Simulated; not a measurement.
# Hf6Cu2Sn7, r2SCAN: a self-consistent calculation at fixed positions

Program: an electronic-structure code (development build), plane waves with its own PAW datasets. The cell is a known structure type with other elements put in, at an estimated volume. It was generated, and needn't be a real material.

## Input

Lengths are in Å, energies in eV and positions fractional. Keys for the starting density, mixing and convergence are left out.

```yaml
crystal:
  lattice:
    - [0.0, 4.343265, 0.0]
    - [6.783734, -2.171632, 0.0]
    - [0.817246, 0.0, -11.749055]
  atoms:
    - { symbol: Hf, position: [0.63732, 0.27464, 0.99687] }
    - { symbol: Hf, position: [0.36268, 0.72536, 0.00313] }
    - { symbol: Hf, position: [0.46213, 0.92426, 0.70062] }
    - { symbol: Hf, position: [0.53787, 0.07574, 0.29938] }
    - { symbol: Hf, position: [0.19481, 0.38962, 0.70687] }
    - { symbol: Hf, position: [0.80519, 0.61038, 0.29313] }
    - { symbol: Cu, position: [0.83052, 0.66104, 0.61118] }
    - { symbol: Cu, position: [0.16948, 0.33896, 0.38882] }
    - { symbol: Sn, position: [0.81799, 0.63598, 0.82444] }
    - { symbol: Sn, position: [0.18201, 0.36402, 0.17556] }
    - { symbol: Sn, position: [0.01039, 0.02078, 0.88194] }
    - { symbol: Sn, position: [0.98961, 0.97922, 0.11806] }
    - { symbol: Sn, position: [0.65953, 0.31906, 0.51844] }
    - { symbol: Sn, position: [0.34047, 0.68094, 0.48156] }
    - { symbol: Sn, position: [0.0, 0.0, 0.5] }
kpoints:
  mp_grid: { grid: [4, 3, 2], shift: [0.0, 0.0, 0.5] }
magnetization:
  spin_polarized: false
scf:
  occupations: { method: gaussian, width: 0.161 }
  lower_state_search: "off"
hamiltonian:
  pseudopotentials: { kind: paw }
  xc: r2scan
basis:
  ecutwfc: 500
```

## Result

- Free energy: -149931.5315 eV per cell, -9995.4354 eV per atom (its zero depends on the PAW datasets)
- Energy extrapolated to zero smearing: -149931.4884 eV per cell
- Valence electrons: 292
- k-points at the start of the run: 12
- Spin: not polarised

Electrons near each atom are the smooth valence density's integral over a sphere (radii in Å: Hf 1.40, Cu 1.40, Sn 1.40). The spheres may overlap, only waves up to 11 Å⁻¹ are summed, and the values aren't ionic charges.

| Atom | Electrons |
|---|---|
| Hf 1 | 23.68 |
| Hf 2 | 23.68 |
| Hf 3 | 23.72 |
| Hf 4 | 23.72 |
| Hf 5 | 23.68 |
| Hf 6 | 23.68 |
| Cu 7 | 18.86 |
| Cu 8 | 18.86 |
| Sn 9 | 12.47 |
| Sn 10 | 12.47 |
| Sn 11 | 12.44 |
| Sn 12 | 12.44 |
| Sn 13 | 12.41 |
| Sn 14 | 12.41 |
| Sn 15 | 12.39 |

Long-wave Fourier components of the smooth valence density, as its integral over the cell times exp(-iG·r), in electrons:

| h k l | d, Å | Re | Im |
|---|---|---|---|
| 0 0 1 | 11.749 | -15.2 | 0.00 |
| 0 1 0 | 6.767 | -10.5 | 0.00 |
| 0 1 1 | 6.048 | -8.94 | 0.00 |
| 0 0 2 | 5.875 | -1.88 | 0.00 |
| 0 1 -1 | 5.696 | 33.7 | 0.00 |
| 0 1 2 | 4.597 | 12.0 | 0.00 |
| 0 1 -2 | 4.291 | -12.7 | 0.00 |
| 1 0 0 | 4.136 | -8.69 | 0.00 |
| 1 -1 0 | 4.136 | -8.70 | 0.00 |
| 1 -1 -1 | 3.927 | -1.40 | 0.00 |
| 1 0 1 | 3.927 | -1.40 | 0.00 |
| 0 0 3 | 3.916 | 57.2 | 0.00 |
| 1 0 -1 | 3.875 | -20.2 | 0.00 |
| 1 -1 1 | 3.875 | -20.1 | 0.00 |

This state isn't known to be the ground state.
